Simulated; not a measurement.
# Li4Zn2Sn2Se8, r2SCAN: a self-consistent calculation at fixed positions

Program: an electronic-structure code (development build), plane waves with its own PAW datasets. The cell is disordered. It was generated, and needn't be a real material.

## Input

Lengths are in Å, energies in eV and positions fractional. Keys for the starting density, mixing and convergence are left out.

```yaml
crystal:
  lattice:
    - [8.723794, -1.438257, -0.451917]
    - [-1.48558, 6.70048, 0.224698]
    - [0.323478, -0.398371, 7.18094]
  atoms:
    - { symbol: Li, position: [0.968321, 0.164584, 0.022854] }
    - { symbol: Li, position: [0.577697, 0.197259, 0.557431] }
    - { symbol: Li, position: [0.649292, 0.812683, 0.944521] }
    - { symbol: Li, position: [0.891363, 0.13941, 0.616342] }
    - { symbol: Zn, position: [0.308199, 0.519678, 0.997759] }
    - { symbol: Zn, position: [0.881476, 0.530262, 0.935897] }
    - { symbol: Sn, position: [0.205329, 0.303158, 0.358003] }
    - { symbol: Sn, position: [0.586196, 0.427198, 0.190644] }
    - { symbol: Se, position: [0.825859, 0.688438, 0.585238] }
    - { symbol: Se, position: [0.640395, 0.859497, 0.353731] }
    - { symbol: Se, position: [0.91287, 0.428621, 0.320111] }
    - { symbol: Se, position: [0.067274, 0.854824, 0.208621] }
    - { symbol: Se, position: [0.210559, 0.160089, 0.745402] }
    - { symbol: Se, position: [0.475746, 0.546177, 0.625375] }
    - { symbol: Se, position: [0.33266, 0.836969, 0.736521] }
    - { symbol: Se, position: [0.408242, 0.958311, 0.127426] }
kpoints:
  mp_grid: { grid: [3, 3, 3], shift: [0.5, 0.5, 0.5] }
magnetization:
  spin_polarized: false
scf:
  occupations: { method: gaussian, width: 0.0991 }
  lower_state_search: "off"
hamiltonian:
  pseudopotentials: { kind: paw }
  xc: r2scan
basis:
  ecutwfc: 500
```

## Result

- Free energy: -63374.7380 eV per cell, -3960.9211 eV per atom (its zero depends on the PAW datasets)
- Energy extrapolated to zero smearing: -63374.7207 eV per cell
- Valence electrons: 192
- k-points at the start of the run: 14
- Spin: not polarised

Electrons near each atom are the smooth valence density's integral over a sphere (radii in Å: Li 1.40, Zn 1.40, Sn 1.40, Se 1.40). The spheres may overlap, only waves up to 11 Å⁻¹ are summed, and the values aren't ionic charges.

| Atom | Electrons |
|---|---|
| Li 1 | 2.42 |
| Li 2 | 2.33 |
| Li 3 | 2.36 |
| Li 4 | 2.37 |
| Zn 5 | 10.89 |
| Zn 6 | 10.85 |
| Sn 7 | 12.01 |
| Sn 8 | 12.04 |
| Se 9 | 14.76 |
| Se 10 | 14.81 |
| Se 11 | 14.85 |
| Se 12 | 14.76 |
| Se 13 | 14.80 |
| Se 14 | 14.78 |
| Se 15 | 14.74 |
| Se 16 | 14.73 |

Long-wave Fourier components of the smooth valence density, as the integral over the cell of the density times exp(-iG·r), in electrons:

| h k l | d, Å | Re | Im |
|---|---|---|---|
| 1 0 0 | 8.212 | -9.66 | -14.6 |
| 0 0 1 | 7.195 | -7.41 | -16.2 |
| 0 1 0 | 6.367 | -16.6 | 20.6 |
| 1 -1 0 | 6.298 | 12.6 | -11.8 |
| 1 0 -1 | 5.439 | -18.0 | -10.0 |
| 1 0 1 | 5.385 | 16.8 | -26.7 |
| 0 1 -1 | 4.847 | 9.22 | -0.28 |
| 1 -1 1 | 4.798 | -24.9 | 3.61 |
| 0 1 1 | 4.693 | -2.34 | -3.60 |
| 1 -1 -1 | 4.683 | -20.0 | -23.9 |
| 1 1 0 | 4.312 | -22.0 | -33.3 |
| 2 -1 0 | 4.248 | 6.90 | -29.8 |
| 2 0 0 | 4.106 | -3.01 | 21.1 |
| 1 1 -1 | 3.744 | 2.27 | -6.49 |

This state isn't known to be the ground state.
